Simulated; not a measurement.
# W2Fe2O8, PBE: a self-consistent calculation at fixed positions

Program: an electronic-structure code (development build), plane waves with its own PAW datasets. The cell is disordered. It was generated, and needn't be a real material.

## Input

Lengths are in Å, energies in eV and positions fractional. Keys for the starting density, mixing and convergence are left out.

```yaml
crystal:
  lattice:
    - [5.162256, -0.59678, -0.033738]
    - [0.597407, 4.828363, 0.294595]
    - [0.233111, -0.433043, 5.634023]
  atoms:
    - { symbol: W, position: [0.90792, 0.5674, 0.713639] }
    - { symbol: W, position: [0.560741, 0.839359, 0.117537] }
    - { symbol: Fe, position: [0.058652, 0.600747, 0.213636] }
    - { symbol: Fe, position: [0.379104, 0.336912, 0.896452] }
    - { symbol: O, position: [0.315478, 0.922084, 0.646652] }
    - { symbol: O, position: [0.097439, 0.011639, 0.028231] }
    - { symbol: O, position: [0.995182, 0.066136, 0.708303] }
    - { symbol: O, position: [0.708385, 0.37616, 0.358203] }
    - { symbol: O, position: [0.590687, 0.14025, 0.581497] }
    - { symbol: O, position: [0.854452, 0.949556, 0.436229] }
    - { symbol: O, position: [0.398491, 0.513328, 0.526602] }
    - { symbol: O, position: [0.781836, 0.278615, 0.052312] }
kpoints:
  mp_grid: { grid: [4, 4, 3], shift: [0.5, 0.0, 0.5] }
magnetization:
  spin_polarized: false
scf:
  occupations: { method: fermi_dirac }
  lower_state_search: "off"
hamiltonian:
  pseudopotentials: { kind: paw }
  xc: pbe
basis:
  ecutwfc: 420
```

## Result

- Free energy: -34235.4347 eV per cell, -2852.9529 eV per atom (its zero depends on the PAW datasets)
- Energy extrapolated to zero smearing: -34235.2155 eV per cell
- Valence electrons: 108
- k-points at the start of the run: 24
- Spin: not polarised

Electrons near each atom are the smooth valence density's integral over a sphere (radii in Å: W 1.40, Fe 1.40, O 0.95). The spheres may overlap, only waves up to 11 Å⁻¹ are summed, and the values aren't ionic charges.

| Atom | Electrons |
|---|---|
| W 1 | 11.73 |
| W 2 | 11.72 |
| Fe 3 | 15.27 |
| Fe 4 | 15.30 |
| O 5 | 5.30 |
| O 6 | 5.36 |
| O 7 | 5.36 |
| O 8 | 5.39 |
| O 9 | 5.36 |
| O 10 | 5.41 |
| O 11 | 5.32 |
| O 12 | 5.41 |

Long-wave Fourier components of the smooth valence density, as the integral over the cell of the density times exp(-iG·r), in electrons:

| h k l | d, Å | Re | Im |
|---|---|---|---|
| 0 0 1 | 5.650 | 7.73 | 2.18 |
| 1 0 0 | 5.192 | 3.66 | 1.70 |
| 0 1 0 | 4.874 | -9.17 | -1.22 |
| 1 0 1 | 3.908 | 4.83 | -13.1 |
| 1 0 -1 | 3.743 | -9.19 | -2.86 |
| 0 1 -1 | 3.711 | -15.5 | -7.80 |
| 0 1 1 | 3.671 | 11.2 | -0.66 |
| 1 1 0 | 3.568 | -2.50 | 14.2 |
| 1 -1 0 | 3.539 | -5.31 | -8.14 |
| 1 -1 1 | 3.051 | 13.0 | 16.1 |
| 1 1 1 | 3.047 | -4.72 | -0.88 |
| 1 1 -1 | 2.987 | -9.16 | -1.84 |
| 1 -1 -1 | 2.950 | -2.28 | -13.8 |
| 0 0 2 | 2.825 | -1.43 | -11.5 |

This state isn't known to be the ground state. Spin polarisation was switched off, and a magnetic state may lie much lower.
